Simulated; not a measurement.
# Pt3Sb3Nd3, PBE: a self-consistent calculation at fixed positions

Program: an electronic-structure code (development build), plane waves with its own PAW datasets. The cell is a known structure type with other elements put in, then strained and with its atoms displaced. It was generated, and needn't be a real material.

## Input

Lengths are in Å, energies in eV and positions fractional. Keys for the starting density, mixing and convergence are left out.

```yaml
crystal:
  lattice:
    - [7.897983, 0.089955, 0.026196]
    - [-3.871088, 6.460329, 0.184537]
    - [0.014397, 0.125417, 4.327811]
  atoms:
    - { symbol: Pt, position: [0.331705, 0.685676, 0.489934] }
    - { symbol: Pt, position: [0.667026, 0.349195, 0.505341] }
    - { symbol: Sb, position: [0.243674, 0.014778, 0.489875] }
    - { symbol: Sb, position: [0.764942, 0.759883, 0.489001] }
    - { symbol: Sb, position: [0.0046, 0.241297, 0.491524] }
    - { symbol: Pt, position: [0.985117, 0.998218, 0.044071] }
    - { symbol: Nd, position: [0.593513, 0.012863, 0.995094] }
    - { symbol: Nd, position: [0.411459, 0.414033, 0.998249] }
    - { symbol: Nd, position: [0.992239, 0.57995, 0.980689] }
kpoints:
  mp_grid: { grid: [3, 3, 4], shift: [0.5, 0.0, 0.5] }
magnetization:
  spin_polarized: false
scf:
  occupations: { method: fermi_dirac }
  lower_state_search: "off"
hamiltonian:
  pseudopotentials: { kind: paw }
  xc: pbe
basis:
  ecutwfc: 420
```

## Result

- Free energy: -79018.5393 eV per cell, -8779.8377 eV per atom (its zero depends on the PAW datasets)
- Energy extrapolated to zero smearing: -79017.5820 eV per cell
- Valence electrons: 141
- k-points at the start of the run: 18
- Spin: not polarised

Electrons near each atom are the smooth valence density's integral over a sphere (radii in Å: Pt 1.40, Sb 1.40, Nd 1.40). The spheres may overlap, only waves up to 11 Å⁻¹ are summed, and the values aren't ionic charges.

| Atom | Electrons |
|---|---|
| Pt 1 | 16.88 |
| Pt 2 | 16.94 |
| Sb 3 | 13.12 |
| Sb 4 | 13.20 |
| Sb 5 | 13.15 |
| Pt 6 | 17.11 |
| Nd 7 | 11.50 |
| Nd 8 | 11.49 |
| Nd 9 | 11.49 |

Long-wave Fourier components of the smooth valence density, as its integral over the cell times exp(-iG·r), in electrons:

| h k l | d, Å | Re | Im |
|---|---|---|---|
| 1 0 0 | 6.818 | 7.06 | 1.89 |
| 1 -1 0 | 6.679 | 7.11 | -1.18 |
| 0 1 0 | 6.496 | 6.39 | -0.62 |
| 0 0 1 | 4.322 | -20.5 | -4.82 |
| 2 -1 0 | 3.948 | 21.2 | 7.61 |
| 1 1 0 | 3.834 | 18.0 | -4.34 |
| 1 -2 0 | 3.760 | 19.9 | 2.36 |
| 1 0 1 | 3.711 | 6.79 | -1.08 |
| 0 1 1 | 3.701 | 8.24 | -6.09 |
| 1 -1 -1 | 3.672 | 5.38 | 7.59 |
| 1 0 -1 | 3.592 | 8.43 | 5.29 |
| 1 -1 1 | 3.587 | 8.49 | -2.35 |
| 0 1 -1 | 3.504 | 6.49 | 3.53 |
| 2 0 0 | 3.409 | 3.63 | 3.20 |

This state isn't known to be the ground state.
